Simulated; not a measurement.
# Br2O2Sc2, PBE: a self-consistent calculation at fixed positions

Program: an electronic-structure code (development build), plane waves with its own PAW datasets. The cell matches entry 2206575 of the Crystallography Open Database, at 1.032 times its volume per atom.

## Input

Lengths are in Å, energies in eV and positions fractional. Keys for the starting density, mixing and convergence are left out.

```yaml
crystal:
  lattice:
    - [3.588515, 0.0, 0.0]
    - [0.0, 3.996639, 0.0]
    - [0.0, 0.0, 8.793151]
  atoms:
    - { symbol: Br, position: [0.25, 0.25, 0.16758] }
    - { symbol: Br, position: [0.75, 0.75, 0.83242] }
    - { symbol: O, position: [0.75, 0.75, 0.4679] }
    - { symbol: O, position: [0.25, 0.25, 0.5321] }
    - { symbol: Sc, position: [0.75, 0.25, 0.39341] }
    - { symbol: Sc, position: [0.25, 0.75, 0.60659] }
kpoints:
  mp_grid: { grid: [5, 5, 2], shift: [0.0, 0.0, 0.0] }
magnetization:
  spin_polarized: false
scf:
  occupations: { method: fermi_dirac }
  lower_state_search: "off"
hamiltonian:
  pseudopotentials: { kind: paw }
  xc: pbe
basis:
  ecutwfc: 420
```

## Result

- Free energy: -10984.5954 eV per cell, -1830.7659 eV per atom (its zero depends on the PAW datasets)
- Energy extrapolated to zero smearing: -10984.5954 eV per cell
- Valence electrons: 48
- k-points at the start of the run: 18
- Spin: not polarised

Electrons near each atom are the smooth valence density's integral over a sphere (radii in Å: Br 1.40, O 0.95, Sc 1.40). The spheres may overlap, only waves up to 11 Å⁻¹ are summed, and the values aren't ionic charges.

| Atom | Electrons |
|---|---|
| Br 1 | 6.11 |
| Br 2 | 6.11 |
| O 3 | 5.73 |
| O 4 | 5.73 |
| Sc 5 | 9.78 |
| Sc 6 | 9.78 |

Long-wave Fourier components of the smooth valence density, as the integral over the cell of the density times exp(-iG·r), in electrons:

| h k l | d, Å | Re | Im |
|---|---|---|---|
| 0 0 1 | 8.793 | -20.8 | 0.00 |
| 0 0 2 | 4.397 | 8.69 | 0.00 |
| 0 1 1 | 3.638 | -13.7 | 0.00 |
| 0 1 -1 | 3.638 | 13.7 | 0.00 |
| 1 0 1 | 3.322 | 4.30 | 0.00 |
| 1 0 -1 | 3.322 | -4.30 | 0.00 |
| 0 1 2 | 2.957 | 3.88 | 0.00 |
| 0 1 -2 | 2.957 | -3.88 | 0.00 |
| 0 0 3 | 2.931 | -7.71 | 0.00 |
| 1 0 2 | 2.780 | -19.0 | 0.00 |
| 1 0 -2 | 2.780 | 19.0 | 0.00 |
| 1 1 0 | 2.670 | -1.50 | 0.00 |
| 1 -1 0 | 2.670 | 1.50 | 0.00 |
| 1 1 1 | 2.555 | -2.54 | 0.00 |

This state isn't known to be the ground state.
